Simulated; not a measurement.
# O2NaCu, B3LYP: a self-consistent calculation at fixed positions

Program: an electronic-structure code (development build), plane waves with its own PAW datasets. The cell is strained, with displaced atoms. It was generated, and needn't be a real material.

## Input

Lengths are in Å, energies in eV and positions fractional. Keys for the starting density, mixing and convergence are left out.

```yaml
crystal:
  lattice:
    - [2.753755, -0.018303, 0.03355]
    - [1.341574, 5.386975, 0.003839]
    - [1.414403, -0.051503, 3.118931]
  atoms:
    - { symbol: O, position: [0.366466, 0.232559, 0.976248] }
    - { symbol: O, position: [0.583088, 0.709764, 0.109909] }
    - { symbol: Na, position: [0.975275, 0.469035, 0.503863] }
    - { symbol: Cu, position: [0.946858, 0.019472, 0.012445], spin: 1.0 }
kpoints:
  mp_grid: { grid: [5, 2, 4], shift: [0, 0, 0] }
magnetization:
  spin_polarized: true
scf:
  occupations: { method: fermi_dirac }
hamiltonian:
  pseudopotentials: { kind: paw }
  xc: b3lyp
basis:
  ecutwfc: 420
```

## Result

- Free energy: -9258.2993 eV per cell, -2314.5748 eV per atom (its zero depends on the PAW datasets)
- Energy extrapolated to zero smearing: -9258.2992 eV per cell
- Valence electrons: 40
- k-points at the start of the run: 22
- Spin: collinear
- Total spin moment of the cell: about 0.0 μB

Electrons near each atom are the smooth valence density's integral over a sphere (radii in Å: O 0.95, Na 1.40, Cu 1.40). The spheres may overlap, only waves up to 11 Å⁻¹ are summed, and the values aren't ionic charges. The spin moments are the program's own, from other spheres that don't overlap.

| Atom | Electrons | Spin moment, μB |
|---|---|---|
| O 1 | 5.75 | 0.13 |
| O 2 | 5.47 | -0.51 |
| Na 3 | 8.73 | 0.00 |
| Cu 4 | 19.14 | 0.35 |

Long-wave Fourier components of the smooth valence density, as its integral over the cell times exp(-iG·r), in electrons:

| h k l | d, Å | Re | Im |
|---|---|---|---|
| 0 1 0 | 5.395 | 8.37 | -3.78 |
| 0 0 1 | 3.101 | 15.8 | -3.16 |
| 0 1 -1 | 2.707 | 16.4 | -0.99 |
| 0 2 0 | 2.698 | 11.4 | -3.87 |
| 0 1 1 | 2.671 | 22.3 | -2.00 |
| 1 0 1 | 2.482 | 3.11 | 2.85 |
| 1 1 1 | 2.462 | 12.2 | 3.30 |
| 1 0 0 | 2.433 | 12.4 | 4.21 |
| 1 1 0 | 2.427 | 2.87 | -0.72 |
| 1 -1 1 | 2.092 | 22.2 | 2.28 |
| 1 2 1 | 2.057 | 10.4 | -1.62 |
| 1 -1 0 | 2.055 | 9.31 | 5.23 |
| 0 2 -1 | 2.051 | 2.26 | -7.19 |
| 1 2 0 | 2.045 | 20.8 | 6.54 |

This state isn't known to be the ground state.
